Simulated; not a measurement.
# Cs2Ni2S6, a composed functional +U: a self-consistent calculation at fixed positions

Program: an electronic-structure code (development build), plane waves with its own PAW datasets. The cell is a known structure type with other elements put in, then strained and with its atoms displaced. It was generated, and needn't be a real material.

## Input

Lengths are in Å, energies in eV and positions fractional. Keys for the starting density, mixing and convergence are left out.

```yaml
crystal:
  lattice:
    - [6.733659, -0.020046, -0.011212]
    - [-3.38419, 5.836291, -0.012543]
    - [-0.009294, -0.017371, 5.538253]
  atoms:
    - { symbol: Cs, position: [0.341175, 0.670427, 0.750292] }
    - { symbol: Cs, position: [0.705138, 0.371891, 0.258589] }
    - { symbol: Ni, position: [0.015968, 0.013591, 0.017587] }
    - { symbol: Ni, position: [0.991776, 0.994055, 0.477627] }
    - { symbol: S, position: [0.161805, 0.318616, 0.264348] }
    - { symbol: S, position: [0.862811, 0.187699, 0.77211] }
    - { symbol: S, position: [0.713744, 0.864467, 0.218711] }
    - { symbol: S, position: [0.869601, 0.689714, 0.769253] }
    - { symbol: S, position: [0.186659, 0.860824, 0.253018] }
    - { symbol: S, position: [0.315391, 0.146477, 0.724165] }
kpoints:
  mp_grid: { grid: [3, 3, 3], shift: [0.0, 0.5, 0.0] }
magnetization:
  spin_polarized: false
scf:
  occupations: { method: fermi_dirac }
  lower_state_search: "off"
hamiltonian:
  pseudopotentials: { kind: paw }
  xc:
    exchange: { pbe: { weight: 1.0, kappa: 1.102, mu: 0.1022 } }
    correlation: pbesol
  hubbard:
    projectors: all-electron-ortho-atomic
    sites: [{ species: Ni, l: d, u_eff: 6.09 }]
basis:
  ecutwfc: 420
```

## Result

- Free energy: -28003.9314 eV per cell, -2800.3931 eV per atom (its zero depends on the PAW datasets)
- Energy extrapolated to zero smearing: -28003.8043 eV per cell
- Valence electrons: 90
- k-points at the start of the run: 14
- Spin: not polarised

Electrons near each atom are the smooth valence density's integral over a sphere (radii in Å: Cs 1.40, Ni 1.38, S 1.32). The spheres may overlap, only waves up to 11 Å⁻¹ are summed, and the values aren't ionic charges.

| Atom | Electrons |
|---|---|
| Cs 1 | 6.72 |
| Cs 2 | 6.72 |
| Ni 3 | 18.31 |
| Ni 4 | 18.16 |
| S 5 | 5.21 |
| S 6 | 5.08 |
| S 7 | 5.38 |
| S 8 | 5.12 |
| S 9 | 5.15 |
| S 10 | 5.11 |

Eigenvalues of the Hubbard occupation matrices (for one spin):

- Ni 3 3d: 0.70 0.71 0.98 0.98 0.99
- Ni 4 3d: 0.70 0.71 0.98 0.98 0.99

Long-wave Fourier components of the smooth valence density, as its integral over the cell times exp(-iG·r), in electrons:

| h k l | d, Å | Re | Im |
|---|---|---|---|
| 1 -1 0 | 5.845 | 32.1 | -0.57 |
| 0 1 0 | 5.826 | 32.5 | -0.65 |
| 1 0 0 | 5.815 | 35.3 | -1.07 |
| 0 0 1 | 5.538 | 0.60 | -4.10 |
| 0 1 -1 | 4.027 | 2.93 | 3.37 |
| 1 0 -1 | 4.022 | -2.72 | 3.99 |
| 1 -1 1 | 4.021 | -2.12 | -3.75 |
| 1 -1 -1 | 4.020 | 2.34 | 5.25 |
| 0 1 1 | 4.002 | -2.06 | -4.22 |
| 1 0 1 | 3.998 | 3.85 | -4.35 |
| 1 -2 0 | 3.373 | 29.5 | 0.79 |
| 2 -1 0 | 3.367 | 29.5 | -0.99 |
| 1 1 0 | 3.356 | 29.1 | -3.64 |
| 2 -2 0 | 2.923 | 16.6 | 0.70 |

This state isn't known to be the ground state.
